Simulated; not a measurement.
# Sr2Ni2S4, PBE: a self-consistent calculation at fixed positions

Program: an electronic-structure code (development build), plane waves with its own PAW datasets. The cell is a known structure type with other elements put in, at an estimated volume. It was generated, and needn't be a real material.

## Input

Lengths are in Å, energies in eV and positions fractional. Keys for the starting density, mixing and convergence are left out.

```yaml
crystal:
  lattice:
    - [4.015127, 0.0, 0.0]
    - [2.007563, -9.172788, 0.0]
    - [0.0, 0.0, -4.389618]
  atoms:
    - { symbol: Sr, position: [0.331, 0.338, 0.75] }
    - { symbol: Sr, position: [0.669, 0.662, 0.25] }
    - { symbol: Ni, position: [0.061, 0.878, 0.75] }
    - { symbol: Ni, position: [0.939, 0.122, 0.25] }
    - { symbol: S, position: [0.945, 0.11, 0.75] }
    - { symbol: S, position: [0.055, 0.89, 0.25] }
    - { symbol: S, position: [0.181, 0.638, 0.75] }
    - { symbol: S, position: [0.819, 0.362, 0.25] }
kpoints:
  mp_grid: { grid: [5, 2, 4], shift: [0.5, 0.5, 0.0] }
magnetization:
  spin_polarized: false
scf:
  occupations: { method: fermi_dirac, width: 0.0942 }
  lower_state_search: "off"
hamiltonian:
  pseudopotentials: { kind: paw }
  xc: pbe
basis:
  ecutwfc: 420
```

## Result

- Free energy: -22384.8185 eV per cell, -2798.1023 eV per atom (its zero depends on the PAW datasets)
- Energy extrapolated to zero smearing: -22384.7538 eV per cell
- Valence electrons: 80
- k-points at the start of the run: 15
- Spin: not polarised

Electrons near each atom are the smooth valence density's integral over a sphere (radii in Å: Sr 1.40, Ni 1.38, S 1.32). The spheres may overlap, only waves up to 11 Å⁻¹ are summed, and the values aren't ionic charges.

| Atom | Electrons |
|---|---|
| Sr 1 | 8.12 |
| Sr 2 | 8.12 |
| Ni 3 | 18.10 |
| Ni 4 | 18.10 |
| S 5 | 5.63 |
| S 6 | 5.63 |
| S 7 | 5.49 |
| S 8 | 5.49 |

Long-wave Fourier components of the smooth valence density, as its integral over the cell times exp(-iG·r), in electrons:

| h k l | d, Å | Re | Im |
|---|---|---|---|
| 0 1 0 | 9.173 | 16.9 | 0.00 |
| 0 2 0 | 4.586 | -4.66 | 0.00 |
| 0 1 1 | 3.960 | -11.6 | 0.00 |
| 0 1 -1 | 3.960 | 11.6 | 0.00 |
| 1 0 0 | 3.922 | 32.2 | 0.00 |
| 1 1 0 | 3.922 | 32.2 | 0.00 |
| 1 2 0 | 3.356 | 19.1 | 0.00 |
| 1 -1 0 | 3.356 | 19.1 | 0.00 |
| 0 2 1 | 3.171 | -25.1 | 0.00 |
| 0 2 -1 | 3.171 | 25.1 | 0.00 |
| 0 3 0 | 3.058 | -6.61 | 0.00 |
| 1 0 1 | 2.925 | 20.8 | 0.00 |
| 1 0 -1 | 2.925 | -20.8 | 0.00 |
| 1 1 1 | 2.925 | -20.8 | 0.00 |

This state isn't known to be the ground state.
